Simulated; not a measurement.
# Sr2F8Cu2, a composed functional: a self-consistent calculation at fixed positions

Program: an electronic-structure code (development build), plane waves with its own PAW datasets. The cell is a slab in vacuum. It was generated, and needn't be a real material.

## Input

Lengths are in Å, energies in eV and positions fractional. Keys for the starting density, mixing and convergence are left out.

```yaml
crystal:
  lattice:
    - [6.550222, 0.0, 0.0]
    - [-1.805718, 6.426339, 0.0]
    - [0.0, 0.0, 19.76448299]
  atoms:
    - { symbol: Sr, position: [0.918143, 0.098387, 0.46055618] }
    - { symbol: Sr, position: [0.440182, 0.593247, 0.4734298] }
    - { symbol: F, position: [0.941225, 0.860253, 0.56492601] }
    - { symbol: F, position: [0.303504, 0.205185, 0.5006135] }
    - { symbol: F, position: [0.644167, 0.529622, 0.56615693] }
    - { symbol: F, position: [0.786969, 0.70637, 0.4306439] }
    - { symbol: F, position: [0.055901, 0.474555, 0.43006437] }
    - { symbol: F, position: [0.899004, 0.289142, 0.56406571] }
    - { symbol: F, position: [0.553964, 0.961921, 0.49845152] }
    - { symbol: F, position: [0.198254, 0.629516, 0.55949634] }
    - { symbol: Cu, position: [0.940803, 0.569017, 0.56170943] }
    - { symbol: Cu, position: [0.41401, 0.060331, 0.56993563] }
kpoints:
  mp_grid: { grid: [3, 3, 1], shift: [0.5, 0.5, 0.0] }
magnetization:
  spin_polarized: false
scf:
  occupations: { method: fermi_dirac }
  lower_state_search: "off"
hamiltonian:
  pseudopotentials: { kind: paw }
  xc:
    exchange: { pbe: { weight: 1.0, kappa: 0.868, mu: 0.1436 } }
    correlation: pbe
efield:
  axis: 3
  dipole_correction: true
basis:
  ecutwfc: 420
```

## Result

- Free energy: -26596.4342 eV per cell, -2216.3695 eV per atom (its zero depends on the PAW datasets)
- Energy extrapolated to zero smearing: -26596.3385 eV per cell
- Valence electrons: 114
- k-points at the start of the run: 5
- Spin: not polarised

Electrons near each atom are the smooth valence density's integral over a sphere (radii in Å: Sr 1.40, F 0.96, Cu 1.40). The spheres may overlap, only waves up to 11 Å⁻¹ are summed, and the values aren't ionic charges.

| Atom | Electrons |
|---|---|
| Sr 1 | 7.99 |
| Sr 2 | 8.09 |
| F 3 | 6.62 |
| F 4 | 6.69 |
| F 5 | 6.67 |
| F 6 | 6.66 |
| F 7 | 6.65 |
| F 8 | 6.68 |
| F 9 | 6.72 |
| F 10 | 6.82 |
| Cu 11 | 19.97 |
| Cu 12 | 18.30 |

Long-wave Fourier components of the smooth valence density, as the integral over the cell of the density times exp(-iG·r), in electrons:

| h k l | d, Å | Re | Im |
|---|---|---|---|
| 0 0 1 | 19.765 | -106 | 16.0 |
| 0 0 2 | 9.882 | 83.3 | -28.8 |
| 0 0 3 | 6.588 | -51.3 | 35.7 |
| 0 1 0 | 6.426 | -8.70 | 6.18 |
| 1 0 0 | 6.306 | 10.0 | 3.95 |
| 0 1 1 | 6.111 | 7.80 | -4.57 |
| 0 1 -1 | 6.111 | 7.34 | -6.22 |
| 1 0 1 | 6.008 | -7.17 | -3.58 |
| 1 0 -1 | 6.008 | -9.89 | -2.93 |
| 0 1 2 | 5.387 | -4.63 | 2.10 |
| 0 1 -2 | 5.387 | -4.19 | 4.30 |
| 1 0 2 | 5.316 | 1.99 | 1.54 |
| 1 0 -2 | 5.316 | 6.74 | 1.14 |
| 1 -1 0 | 5.270 | -15.1 | -14.0 |

This state isn't known to be the ground state.
